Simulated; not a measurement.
# Ge2Mn2Yb, PBEsol +U: a self-consistent calculation at fixed positions

Program: an electronic-structure code (development build), plane waves with its own PAW datasets. The cell is strained, with displaced atoms. It was generated, and needn't be a real material.

## Input

Lengths are in Å, energies in eV and positions fractional. Keys for the starting density, mixing and convergence are left out.

```yaml
crystal:
  lattice:
    - [-0.002485, 3.944823, -0.011219]
    - [3.948668, -0.002485, -0.016179]
    - [1.994982, 1.986348, -5.426478]
  atoms:
    - { symbol: Ge, position: [0.356368, 0.4122, 0.246216] }
    - { symbol: Ge, position: [0.609401, 0.619057, 0.770382] }
    - { symbol: Mn, position: [0.753029, 0.255876, 0.503009], spin: 4.5, spin_axis: [0.32634, 0.32492, -0.88765] }
    - { symbol: Mn, position: [0.22837, 0.728054, 0.527811], spin: -4.5, spin_axis: [0.32634, 0.32492, -0.88765] }
    - { symbol: Yb, position: [0.002016, 0.995618, 0.004525], spin: 1, spin_axis: [0.32634, 0.32492, -0.88765] }
kpoints:
  mp_grid: { grid: [5, 5, 4], shift: [0.0, 0.0, 0.5] }
magnetization:
  noncollinear: true
  spin_orbit: false
scf:
  occupations: { method: cold, width: 0.2415 }
hamiltonian:
  pseudopotentials: { kind: paw }
  xc: pbesol
  hubbard:
    projectors: all-electron-ortho-atomic
    sites:
      - { species: Mn, l: d, u_eff: 2.55 }
      - { species: Yb, l: f, u_eff: 4.64 }
basis:
  ecutwfc: 420
```

## Result

- Free energy: -29919.0105 eV per cell, -5983.8021 eV per atom (its zero depends on the PAW datasets)
- Energy extrapolated to zero smearing: -29919.0130 eV per cell
- Valence electrons: 82
- k-points at the start of the run: 100
- Spin: spinor wavefunctions
- Total spin moment of the cell: about (-1.4, 3.6, 0.8) μB

Electrons near each atom are the smooth valence density's integral over a sphere (radii in Å: Ge 1.40, Mn 1.40, Yb 1.40). The spheres may overlap, only waves up to 11 Å⁻¹ are summed, and the values aren't ionic charges. The spin moments are the program's own, under a smooth weight round each atom that overlaps its neighbours', so an atom can show some of a neighbour's spin and they needn't add up to the total.

| Atom | Electrons | Spin moment (x, y, z), μB |
|---|---|---|
| Ge 1 | 13.39 | 0.01, -0.03, -0.01 |
| Ge 2 | 13.45 | 0.01, -0.03, 0.00 |
| Mn 3 | 14.59 | 0.21, 2.66, -2.05 |
| Mn 4 | 14.61 | -1.58, 0.87, 2.83 |
| Yb 5 | 22.17 | 0.00, -0.01, 0.00 |

Eigenvalues of the Hubbard occupation matrices (spin and orbital together):

- Mn 3 3d: 0.13 0.15 0.19 0.22 0.24 0.93 0.94 0.94 0.95 0.95
- Mn 4 3d: 0.13 0.15 0.20 0.21 0.25 0.93 0.94 0.94 0.95 0.95
- Yb 5 4f: 0.98 0.98 0.99 0.99 0.99 0.99 0.99 0.99 0.99 0.99 0.99 0.99 0.99 0.99

Long-wave Fourier components of the smooth valence density, as its integral over the cell times exp(-iG·r), in electrons:

| h k l | d, Å | Re | Im |
|---|---|---|---|
| 0 0 1 | 5.413 | -3.41 | 1.86 |
| 0 1 1 | 3.719 | 4.48 | 2.13 |
| 1 0 1 | 3.713 | 1.90 | -1.68 |
| 0 1 0 | 3.700 | -0.76 | 2.10 |
| 1 0 0 | 3.700 | 5.18 | -1.76 |
| 1 -1 0 | 2.792 | 14.0 | 2.97 |
| 1 1 1 | 2.789 | 14.6 | -1.25 |
| 0 0 2 | 2.706 | 16.2 | -2.68 |
| 0 1 2 | 2.675 | 29.0 | -3.19 |
| 1 0 2 | 2.670 | 24.4 | -0.82 |
| 1 0 -1 | 2.655 | 24.1 | 1.68 |
| 0 1 -1 | 2.653 | 28.1 | 0.86 |
| 1 1 2 | 2.489 | 33.1 | -2.18 |
| 1 -1 -1 | 2.483 | 31.4 | 1.40 |

This state isn't known to be the ground state.
